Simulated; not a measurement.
# HoTl3, PBEsol: a self-consistent calculation at fixed positions

Program: an electronic-structure code (development build), plane waves with its own PAW datasets. The cell is a known structure type with other elements put in, at an estimated volume. It was generated, and needn't be a real material.

## Input

Lengths are in Å, energies in eV and positions fractional. Keys for the starting density, mixing and convergence are left out.

```yaml
crystal:
  lattice:
    - [4.71531, 0.0, 0.0]
    - [0.0, 4.71531, 0.0]
    - [0.0, 0.0, 4.71531]
  atoms:
    - { symbol: Ho, position: [0.0, 0.0, 0.0] }
    - { symbol: Tl, position: [0.0, 0.5, 0.5] }
    - { symbol: Tl, position: [0.5, 0.0, 0.5] }
    - { symbol: Tl, position: [0.5, 0.5, 0.0] }
kpoints:
  mp_grid: { grid: [4, 4, 4], shift: [0.5, 0.5, 0.5] }
magnetization:
  spin_polarized: false
scf:
  occupations: { method: fermi_dirac, width: 0.0309 }
  lower_state_search: "off"
hamiltonian:
  pseudopotentials: { kind: paw }
  xc: pbesol
basis:
  ecutwfc: 420
```

## Result

- Free energy: -45093.6934 eV per cell, -11273.4234 eV per atom (its zero depends on the PAW datasets)
- Energy extrapolated to zero smearing: -45093.6184 eV per cell
- Valence electrons: 60
- k-points at the start of the run: 4
- Spin: not polarised

Electrons near each atom are the smooth valence density's integral over a sphere (radii in Å: Ho 1.40, Tl 1.40). The spheres may overlap, only waves up to 11 Å⁻¹ are summed, and the values aren't ionic charges.

| Atom | Electrons |
|---|---|
| Ho 1 | 18.95 |
| Tl 2 | 11.33 |
| Tl 3 | 11.33 |
| Tl 4 | 11.33 |

Long-wave Fourier components of the smooth valence density, as its integral over the cell times exp(-iG·r), in electrons:

| h k l | d, Å | Re | Im |
|---|---|---|---|
| 0 0 1 | 4.715 | 7.29 | 0.00 |
| 0 1 0 | 4.715 | 7.29 | 0.00 |
| 1 0 0 | 4.715 | 7.29 | 0.00 |
| 0 1 1 | 3.334 | 6.78 | 0.00 |
| 0 1 -1 | 3.334 | 6.78 | 0.00 |
| 1 0 1 | 3.334 | 6.78 | 0.00 |
| 1 0 -1 | 3.334 | 6.78 | 0.00 |
| 1 1 0 | 3.334 | 6.78 | 0.00 |
| 1 -1 0 | 3.334 | 6.78 | 0.00 |
| 1 1 1 | 2.722 | 31.1 | 0.00 |
| 1 1 -1 | 2.722 | 31.1 | 0.00 |
| 1 -1 1 | 2.722 | 31.1 | 0.00 |
| 1 -1 -1 | 2.722 | 31.1 | 0.00 |
| 0 0 2 | 2.358 | 26.3 | 0.00 |

This state isn't known to be the ground state.
